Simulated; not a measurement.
# BiKS2, r2SCAN: a self-consistent calculation at fixed positions

Program: an electronic-structure code (development build), plane waves with its own PAW datasets. The cell is strained, with displaced atoms. It was generated, and needn't be a real material.

## Input

Lengths are in Å, energies in eV and positions fractional. Keys for the starting density, mixing and convergence are left out.

```yaml
crystal:
  lattice:
    - [2.154999, 3.500826, 0.042449]
    - [-2.10015, 3.469159, -0.005617]
    - [0.067441, -2.285404, 7.278916]
  atoms:
    - { symbol: Bi, position: [0.924872, 0.055094, 0.028932] }
    - { symbol: K, position: [0.612883, 0.396995, 0.478132] }
    - { symbol: S, position: [0.826645, 0.72481, 0.185463] }
    - { symbol: S, position: [0.312892, 0.200614, 0.724733] }
kpoints:
  mp_grid: { grid: [5, 5, 3], shift: [0.0, 0.0, 0.0] }
magnetization:
  spin_polarized: false
scf:
  occupations: { method: cold, width: 0.0813 }
  lower_state_search: "off"
hamiltonian:
  pseudopotentials: { kind: paw }
  xc: r2scan
basis:
  ecutwfc: 500
```

## Result

- Free energy: -15766.4918 eV per cell, -3941.6229 eV per atom (its zero depends on the PAW datasets)
- Energy extrapolated to zero smearing: -15766.4918 eV per cell
- Valence electrons: 36
- k-points at the start of the run: 38
- Spin: not polarised

Electrons near each atom are the smooth valence density's integral over a sphere (radii in Å: Bi 1.40, K 1.40, S 1.32). The spheres may overlap, only waves up to 11 Å⁻¹ are summed, and the values aren't ionic charges.

| Atom | Electrons |
|---|---|
| Bi 1 | 12.87 |
| K 2 | 7.90 |
| S 3 | 5.62 |
| S 4 | 5.17 |

Long-wave Fourier components of the smooth valence density, as the integral over the cell of the density times exp(-iG·r), in electrons:

| h k l | d, Å | Re | Im |
|---|---|---|---|
| 0 0 1 | 7.290 | 6.26 | -2.86 |
| 0 0 2 | 3.645 | 8.55 | -5.38 |
| 1 0 0 | 3.620 | 4.09 | 7.83 |
| 0 1 0 | 3.551 | 4.54 | -6.40 |
| 1 0 -1 | 3.441 | 6.01 | 5.41 |
| 0 1 -1 | 3.440 | 7.31 | 1.61 |
| 1 1 -1 | 3.436 | 1.49 | 4.42 |
| 1 1 0 | 3.330 | 8.05 | 2.02 |
| 1 0 1 | 3.075 | 17.6 | -1.41 |
| 0 1 1 | 2.991 | 14.9 | 2.21 |
| 1 1 -2 | 2.925 | 14.7 | -1.49 |
| 0 1 -2 | 2.802 | 1.42 | -1.17 |
| 1 0 -2 | 2.771 | 1.55 | 10.3 |
| 1 1 1 | 2.739 | 2.48 | -0.75 |

This state isn't known to be the ground state.
